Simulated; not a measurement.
# Ag5, r2SCAN: a self-consistent calculation at fixed positions

Program: an electronic-structure code (development build), plane waves with its own PAW datasets. The cell is a crystal's, with a point defect. It was generated, and needn't be a real material.

## Input

Lengths are in Å, energies in eV and positions fractional. Keys for the starting density, mixing and convergence are left out.

```yaml
crystal:
  lattice:
    - [5.457153, 0.010431, -0.069399]
    - [-2.719543, 4.572142, 0.018977]
    - [-0.056809, -0.014861, 4.520038]
  atoms:
    - { symbol: Ag, position: [0.473237, 0.987876, 0.491381] }
    - { symbol: Ag, position: [0.512389, 0.52266, 0.513613] }
    - { symbol: Ag, position: [0.019931, 0.511667, 0.495534] }
    - { symbol: Ag, position: [0.319278, 0.663065, 0.991793] }
    - { symbol: Ag, position: [0.640312, 0.343829, 0.985671] }
kpoints:
  mp_grid: { grid: [4, 4, 4], shift: [0.0, 0.0, 0.0] }
magnetization:
  spin_polarized: false
scf:
  occupations: { method: fermi_dirac, width: 0.0675 }
  lower_state_search: "off"
hamiltonian:
  pseudopotentials: { kind: paw }
  xc: r2scan
basis:
  ecutwfc: 500
```

## Result

- Free energy: -38017.6232 eV per cell, -7603.5246 eV per atom (its zero depends on the PAW datasets)
- Energy extrapolated to zero smearing: -38017.6044 eV per cell
- Valence electrons: 95
- k-points at the start of the run: 36
- Spin: not polarised

Electrons near each atom are the smooth valence density's integral over a sphere (radii in Å: Ag 1.40). The spheres may overlap, only waves up to 11 Å⁻¹ are summed, and the values aren't ionic charges.

| Atom | Electrons |
|---|---|
| Ag 1 | 18.27 |
| Ag 2 | 18.26 |
| Ag 3 | 18.24 |
| Ag 4 | 18.16 |
| Ag 5 | 18.10 |

Long-wave Fourier components of the smooth valence density, as its integral over the cell times exp(-iG·r), in electrons:

| h k l | d, Å | Re | Im |
|---|---|---|---|
| 1 0 0 | 4.694 | -32.5 | -5.56 |
| 1 -1 0 | 4.679 | -29.1 | -1.61 |
| 0 1 0 | 4.577 | -32.5 | 4.96 |
| 0 0 1 | 4.519 | -15.6 | 2.28 |
| 1 0 -1 | 3.297 | -0.33 | 2.94 |
| 1 -1 -1 | 3.280 | 1.68 | -3.49 |
| 0 1 -1 | 3.227 | -1.42 | -1.03 |
| 1 -1 1 | 3.221 | 2.58 | -0.47 |
| 1 0 1 | 3.216 | -1.44 | -0.79 |
| 0 1 1 | 3.205 | -0.75 | -6.00 |
| 2 -1 0 | 2.728 | 10.6 | 11.6 |
| 1 1 0 | 2.667 | 11.8 | -0.58 |
| 1 -2 0 | 2.659 | 11.3 | 1.62 |
| 2 -1 -1 | 2.362 | 30.1 | 0.71 |

This state isn't known to be the ground state.
